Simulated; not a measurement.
# Ce4Sb4Te4, PBE: a self-consistent calculation at fixed positions

Program: an electronic-structure code (development build), plane waves with its own PAW datasets. The cell is a crystal's, with a point defect. It was generated, and needn't be a real material.

## Input

Lengths are in Å, energies in eV and positions fractional. Keys for the starting density, mixing and convergence are left out.

```yaml
crystal:
  lattice:
    - [19.428741, 0.050216, 0.07902]
    - [0.011478, 4.404807, -0.009745]
    - [0.018119, -0.009776, 4.474293]
  symmetry: { detect: false, time_reversal: true }
  atoms:
    - { symbol: Ce, position: [0.502369, 0.783448, 0.24779], spin: 1.0 }
    - { symbol: Sb, position: [0.007414, 0.215976, 0.723377] }
    - { symbol: Sb, position: [0.99559, 0.767048, 0.267365] }
    - { symbol: Sb, position: [0.500801, 0.234948, 0.733249] }
    - { symbol: Ce, position: [0.352925, 0.229313, 0.312731], spin: 1.0 }
    - { symbol: Sb, position: [0.132169, 0.723185, 0.776474] }
    - { symbol: Ce, position: [0.861525, 0.232783, 0.225014], spin: 1.0 }
    - { symbol: Ce, position: [0.63533, 0.741738, 0.712001], spin: 1.0 }
    - { symbol: Te, position: [0.183655, 0.250138, 0.264583] }
    - { symbol: Te, position: [0.312437, 0.699024, 0.76108] }
    - { symbol: Te, position: [0.682807, 0.205664, 0.269539] }
    - { symbol: Te, position: [0.812543, 0.719594, 0.768689] }
kpoints:
  mp_grid: { grid: [1, 4, 4], shift: [0.0, 0.0, 0.0] }
magnetization:
  spin_polarized: true
scf:
  occupations: { method: gaussian, width: 0.0935 }
  lower_state_search: standard
hamiltonian:
  pseudopotentials: { kind: paw }
  xc: pbe
basis:
  ecutwfc: 420
```

## Result

- Free energy: -80168.7078 eV per cell, -6680.7257 eV per atom (its zero depends on the PAW datasets)
- Energy extrapolated to zero smearing: -80168.6621 eV per cell
- Valence electrons: 172
- k-points at the start of the run: 10
- Spin: collinear
- Total spin moment of the cell: about 5.3 μB

Electrons near each atom are the smooth valence density's integral over a sphere (radii in Å: Ce 1.40, Sb 1.40, Te 1.40). The spheres may overlap, only waves up to 11 Å⁻¹ are summed, and the values aren't ionic charges. The spin moments are the program's own, from other spheres that don't overlap.

| Atom | Electrons | Spin moment, μB |
|---|---|---|
| Ce 1 | 9.43 | 1.19 |
| Sb 2 | 13.03 | -0.01 |
| Sb 3 | 13.05 | 0.00 |
| Sb 4 | 13.28 | -0.05 |
| Ce 5 | 9.32 | 1.06 |
| Sb 6 | 12.79 | 0.02 |
| Ce 7 | 9.26 | 0.94 |
| Ce 8 | 9.35 | 1.14 |
| Te 9 | 14.02 | -0.02 |
| Te 10 | 14.16 | -0.03 |
| Te 11 | 14.18 | -0.03 |
| Te 12 | 14.18 | -0.03 |

Long-wave Fourier components of the smooth valence density, as the integral over the cell of the density times exp(-iG·r), in electrons:

| h k l | d, Å | Re | Im |
|---|---|---|---|
| 1 0 0 | 19.428 | 5.74 | -2.58 |
| 2 0 0 | 9.714 | 4.14 | -5.84 |
| 3 0 0 | 6.476 | 1.53 | -1.09 |
| 4 0 0 | 4.857 | 7.19 | -4.48 |
| 0 0 1 | 4.474 | -6.27 | 8.25 |
| 0 1 0 | 4.405 | 2.97 | -0.43 |
| 1 0 1 | 4.368 | 7.13 | -1.26 |
| 1 0 -1 | 4.352 | -0.56 | 2.64 |
| 1 1 0 | 4.301 | -0.14 | 12.2 |
| 1 -1 0 | 4.291 | -1.66 | -1.53 |
| 2 0 1 | 4.076 | -5.86 | 5.99 |
| 2 0 -1 | 4.051 | -0.86 | -2.22 |
| 2 1 0 | 4.019 | 3.67 | -6.69 |
| 2 -1 0 | 4.004 | 12.0 | 0.53 |

This state isn't known to be the ground state. An open f shell has many self-consistent states, and a run often ends in a higher one.
